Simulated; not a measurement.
# Ge3Tm3Ga3, r2SCAN: a self-consistent calculation at fixed positions

Program: an electronic-structure code (development build), plane waves with its own PAW datasets. The cell is disordered. It was generated, and needn't be a real material.

## Input

Lengths are in Å, energies in eV and positions fractional. Keys for the starting density, mixing and convergence are left out.

```yaml
crystal:
  lattice:
    - [5.209655, -0.102439, 1.065074]
    - [-0.993027, 6.726814, -0.551374]
    - [-0.355615, -0.46597, 6.2925]
  atoms:
    - { symbol: Ge, position: [0.915822, 0.989101, 0.034629] }
    - { symbol: Ge, position: [0.629915, 0.806251, 0.746787] }
    - { symbol: Ge, position: [0.086837, 0.384278, 0.168117] }
    - { symbol: Tm, position: [0.51026, 0.721487, 0.287124] }
    - { symbol: Tm, position: [0.964931, 0.181762, 0.625919] }
    - { symbol: Tm, position: [0.530362, 0.226972, 0.295445] }
    - { symbol: Ga, position: [0.372766, 0.087231, 0.855563] }
    - { symbol: Ga, position: [0.559938, 0.441021, 0.776092] }
    - { symbol: Ga, position: [0.060186, 0.642281, 0.912042] }
kpoints:
  mp_grid: { grid: [4, 3, 3], shift: [0.0, 0.5, 0.0] }
magnetization:
  spin_polarized: false
scf:
  occupations: { method: fermi_dirac, width: 0.0487 }
  lower_state_search: standard
hamiltonian:
  pseudopotentials: { kind: paw }
  xc: r2scan
basis:
  ecutwfc: 500
```

## Result

- Free energy: -63046.3692 eV per cell, -7005.1521 eV per atom (its zero depends on the PAW datasets)
- Energy extrapolated to zero smearing: -63046.2095 eV per cell
- Valence electrons: 150
- k-points at the start of the run: 19
- Spin: not polarised

Electrons near each atom are the smooth valence density's integral over a sphere (radii in Å: Ge 1.40, Tm 1.40, Ga 1.40). The spheres may overlap, only waves up to 11 Å⁻¹ are summed, and the values aren't ionic charges.

| Atom | Electrons |
|---|---|
| Ge 1 | 13.07 |
| Ge 2 | 13.03 |
| Ge 3 | 12.92 |
| Tm 4 | 20.78 |
| Tm 5 | 20.84 |
| Tm 6 | 20.92 |
| Ga 7 | 12.15 |
| Ga 8 | 12.02 |
| Ga 9 | 11.91 |

Long-wave Fourier components of the smooth valence density, as its integral over the cell times exp(-iG·r), in electrons:

| h k l | d, Å | Re | Im |
|---|---|---|---|
| 0 1 0 | 6.663 | 7.17 | -16.0 |
| 0 0 1 | 6.205 | 12.5 | 0.85 |
| 1 0 0 | 5.194 | -15.1 | 9.95 |
| 0 1 -1 | 4.846 | 1.10 | 3.77 |
| 1 -1 0 | 4.457 | 10.5 | 22.3 |
| 0 1 1 | 4.287 | -1.44 | 21.6 |
| 1 0 1 | 4.249 | 7.13 | 10.4 |
| 1 -1 1 | 3.992 | 4.41 | -2.78 |
| 1 1 0 | 3.811 | -0.96 | -6.84 |
| 1 0 -1 | 3.761 | 18.8 | -27.0 |
| 1 -1 -1 | 3.336 | -7.54 | -22.4 |
| 0 2 0 | 3.332 | -29.5 | -16.3 |
| 1 1 1 | 3.278 | -0.44 | 22.2 |
| 1 1 -1 | 3.219 | -20.6 | 16.5 |

This state isn't known to be the ground state.
